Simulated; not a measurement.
# CRh, PBE: a self-consistent calculation at fixed positions

Program: an electronic-structure code (development build), plane waves with its own PAW datasets. The system is an isolated atom, molecule or cluster in a periodic box.

## Input

Lengths are in Å, energies in eV and positions fractional. Keys for the starting density, mixing and convergence are left out.

```yaml
crystal:
  lattice:
    - [7.6585, 0.0, 0.0]
    - [0.0, 10.044758, 0.0]
    - [0.0, 0.0, 8.920746]
  atoms:
    - { symbol: C, position: [0.703075, 0.764501, 0.177518] }
    - { symbol: Rh, position: [0.799251, 0.683154, 0.000388] }
kpoints:
  mp_grid: { grid: [1, 1, 1], shift: [0.0, 0.0, 0.0] }
magnetization:
  spin_polarized: false
scf:
  occupations: { method: fermi_dirac }
  lower_state_search: "off"
hamiltonian:
  pseudopotentials: { kind: paw }
  xc: pbe
basis:
  ecutwfc: 420
```

## Result

- Free energy: -6645.8589 eV per cell, -3322.9295 eV per atom (its zero depends on the PAW datasets)
- Energy extrapolated to zero smearing: -6645.7873 eV per cell
- Valence electrons: 21
- k-points at the start of the run: 1
- Spin: not polarised

Electrons near each atom are the smooth valence density's integral over a sphere (radii in Å: C 1.06, Rh 1.40). The spheres may overlap, only waves up to 11 Å⁻¹ are summed, and the values aren't ionic charges.

| Atom | Electrons |
|---|---|
| C 1 | 3.21 |
| Rh 2 | 16.01 |

Long-wave Fourier components of the smooth valence density, as its integral over the cell times exp(-iG·r), in electrons:

| h k l | d, Å | Re | Im |
|---|---|---|---|
| 0 1 0 | 10.045 | -6.16 | 18.6 |
| 0 0 1 | 8.921 | 17.6 | -3.58 |
| 1 0 0 | 7.659 | 3.59 | 18.4 |
| 0 1 1 | 6.670 | -2.72 | 15.3 |
| 0 1 -1 | 6.670 | -9.35 | 15.7 |
| 1 1 0 | 6.090 | -18.2 | -2.36 |
| 1 -1 0 | 6.090 | 14.4 | -8.54 |
| 1 0 1 | 5.811 | 7.08 | 16.3 |
| 1 0 -1 | 5.811 | 0.94 | 14.7 |
| 1 1 1 | 5.030 | -16.0 | 1.14 |
| 1 1 -1 | 5.030 | -14.8 | -4.85 |
| 1 -1 1 | 5.030 | 12.9 | -11.6 |
| 1 -1 -1 | 5.030 | 11.0 | -6.13 |
| 0 2 0 | 5.022 | -12.7 | -9.84 |

This state isn't known to be the ground state.
